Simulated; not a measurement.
# Fe6Ge6Mg, PBE: a self-consistent calculation at fixed positions

Program: an electronic-structure code (development build), plane waves with its own PAW datasets. The cell is a slab in vacuum. It was generated, and needn't be a real material.

## Input

Lengths are in Å, energies in eV and positions fractional. Keys for the starting density, mixing and convergence are left out.

```yaml
crystal:
  lattice:
    - [5.140564, 0.0, 0.0]
    - [-0.201698, -8.127866, 0.0]
    - [0.0, 0.0, 14.557359]
  atoms:
    - { symbol: Fe, position: [0.42597, 0.257545, 0.048614] }
    - { symbol: Fe, position: [0.173409, 0.240451, 0.205325] }
    - { symbol: Fe, position: [0.685964, 0.239975, 0.203816] }
    - { symbol: Fe, position: [0.679172, 0.737616, 0.20222] }
    - { symbol: Fe, position: [0.179987, 0.745579, 0.207418] }
    - { symbol: Fe, position: [0.42627, 0.736925, 0.045962] }
    - { symbol: Ge, position: [0.923929, 0.994773, 0.245212] }
    - { symbol: Ge, position: [0.418527, 0.005897, 0.153386] }
    - { symbol: Mg, position: [0.916565, 0.999987, 0.04736] }
    - { symbol: Ge, position: [0.914023, 0.338277, 0.056034] }
    - { symbol: Ge, position: [0.91907, 0.662031, 0.052948] }
    - { symbol: Ge, position: [0.925105, 0.501941, 0.255588] }
    - { symbol: Ge, position: [0.434813, 0.49904, 0.154118] }
kpoints:
  mp_grid: { grid: [4, 3, 1], shift: [0.5, 0.0, 0.0] }
magnetization:
  spin_polarized: false
scf:
  occupations: { method: fermi_dirac }
  lower_state_search: "off"
hamiltonian:
  pseudopotentials: { kind: paw }
  xc: pbe
basis:
  ecutwfc: 420
```

## Result

- Free energy: -54568.2861 eV per cell, -4197.5605 eV per atom (its zero depends on the PAW datasets)
- Energy extrapolated to zero smearing: -54567.8717 eV per cell
- Valence electrons: 190
- k-points at the start of the run: 6
- Spin: not polarised

Electrons near each atom are the smooth valence density's integral over a sphere (radii in Å: Fe 1.40, Ge 1.40, Mg 1.40). The spheres may overlap, only waves up to 11 Å⁻¹ are summed, and the values aren't ionic charges.

| Atom | Electrons |
|---|---|
| Fe 1 | 15.46 |
| Fe 2 | 15.76 |
| Fe 3 | 15.81 |
| Fe 4 | 15.81 |
| Fe 5 | 15.73 |
| Fe 6 | 15.40 |
| Ge 7 | 12.98 |
| Ge 8 | 13.06 |
| Mg 9 | 8.79 |
| Ge 10 | 12.89 |
| Ge 11 | 12.88 |
| Ge 12 | 12.88 |
| Ge 13 | 13.08 |

Long-wave Fourier components of the smooth valence density, as the integral over the cell of the density times exp(-iG·r), in electrons:

| h k l | d, Å | Re | Im |
|---|---|---|---|
| 0 0 1 | 14.557 | 98.5 | -132 |
| 0 1 0 | 8.128 | -6.23 | 0.00 |
| 0 0 2 | 7.279 | -33.0 | -94.8 |
| 0 1 1 | 7.097 | -5.29 | 1.96 |
| 0 1 -1 | 7.097 | -4.67 | -2.42 |
| 0 1 2 | 5.422 | -5.75 | 2.62 |
| 0 1 -2 | 5.422 | -3.21 | -2.43 |
| 1 0 0 | 5.139 | 3.88 | 4.50 |
| 0 0 3 | 4.853 | -30.0 | 5.62 |
| 1 0 1 | 4.846 | -5.45 | -8.23 |
| 1 0 -1 | 4.846 | -13.4 | 4.24 |
| 1 -1 0 | 4.393 | -1.31 | -2.80 |
| 1 1 0 | 4.296 | -0.77 | -2.64 |
| 1 -1 1 | 4.206 | -2.40 | -1.12 |

This state isn't known to be the ground state. Spin polarisation was switched off, and a magnetic state may lie much lower.
